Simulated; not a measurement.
# Zn4Pd2O8, a composed functional: a self-consistent calculation at fixed positions

Program: an electronic-structure code (development build), plane waves with its own PAW datasets. The cell is strained, with displaced atoms. It was generated, and needn't be a real material.

## Input

Lengths are in Å, energies in eV and positions fractional. Keys for the starting density, mixing and convergence are left out.

```yaml
crystal:
  lattice:
    - [0.179778, 4.366577, 4.248293]
    - [4.307083, 0.223326, 4.204745]
    - [4.434816, 4.450763, 0.095593]
  atoms:
    - { symbol: Zn, position: [0.502958, 0.482806, 0.511662] }
    - { symbol: Zn, position: [0.994782, 0.547669, 0.470018] }
    - { symbol: Zn, position: [0.513257, 0.494278, 0.993687] }
    - { symbol: Zn, position: [0.500379, 0.989775, 0.494949] }
    - { symbol: Pd, position: [0.865394, 0.856172, 0.890275] }
    - { symbol: Pd, position: [0.08127, 0.121832, 0.147085] }
    - { symbol: O, position: [0.255418, 0.24743, 0.225154] }
    - { symbol: O, position: [0.280314, 0.763949, 0.717428] }
    - { symbol: O, position: [0.244589, 0.211432, 0.800623] }
    - { symbol: O, position: [0.688301, 0.257339, 0.775914] }
    - { symbol: O, position: [0.698043, 0.258561, 0.250577] }
    - { symbol: O, position: [0.711857, 0.781269, 0.788862] }
    - { symbol: O, position: [0.228355, 0.760327, 0.246805] }
    - { symbol: O, position: [0.733409, 0.759502, 0.251389] }
kpoints:
  mp_grid: { grid: [4, 4, 4], shift: [0.0, 0.5, 0.0] }
magnetization:
  spin_polarized: false
scf:
  occupations: { method: fermi_dirac }
  lower_state_search: "off"
hamiltonian:
  pseudopotentials: { kind: paw }
  xc:
    exchange: { pbe: { weight: 1.0, kappa: 0.701, mu: 0.2401 } }
    correlation: pbesol
total_charge: -2
basis:
  ecutwfc: 420
```

## Result

- Free energy: -31836.5860 eV per cell, -2274.0419 eV per atom (its zero depends on the PAW datasets)
- Energy extrapolated to zero smearing: -31836.4455 eV per cell
- Valence electrons: 134
- k-points at the start of the run: 32
- Spin: not polarised

Electrons near each atom are the smooth valence density's integral over a sphere (radii in Å: Zn 1.40, Pd 1.40, O 0.95). The spheres may overlap, only waves up to 11 Å⁻¹ are summed, and the values aren't ionic charges.

| Atom | Electrons |
|---|---|
| Zn 1 | 11.70 |
| Zn 2 | 11.62 |
| Zn 3 | 11.96 |
| Zn 4 | 12.04 |
| Pd 5 | 18.66 |
| Pd 6 | 19.00 |
| O 7 | 5.68 |
| O 8 | 5.75 |
| O 9 | 5.78 |
| O 10 | 5.75 |
| O 11 | 5.85 |
| O 12 | 5.86 |
| O 13 | 5.89 |
| O 14 | 5.83 |

Long-wave Fourier components of the smooth valence density, as its integral over the cell times exp(-iG·r), in electrons:

| h k l | d, Å | Re | Im |
|---|---|---|---|
| 1 1 1 | 5.097 | -0.78 | -2.17 |
| 0 0 1 | 4.946 | 4.01 | -3.98 |
| 1 0 0 | 4.824 | -3.48 | 4.44 |
| 0 1 0 | 4.758 | 3.06 | 3.51 |
| 1 0 1 | 4.287 | 2.34 | -4.02 |
| 0 1 1 | 4.273 | -1.56 | -3.36 |
| 1 1 0 | 4.177 | 1.34 | 3.03 |
| 1 1 2 | 3.140 | -24.4 | -6.84 |
| 2 1 1 | 3.041 | -22.0 | -8.92 |
| 1 2 1 | 3.003 | -22.2 | -0.44 |
| 1 0 -1 | 2.971 | 21.4 | 11.2 |
| 0 1 -1 | 2.945 | 21.6 | -2.62 |
| 1 -1 0 | 2.924 | 22.6 | -4.48 |
| 2 1 2 | 2.657 | -28.6 | -0.89 |

This state isn't known to be the ground state.
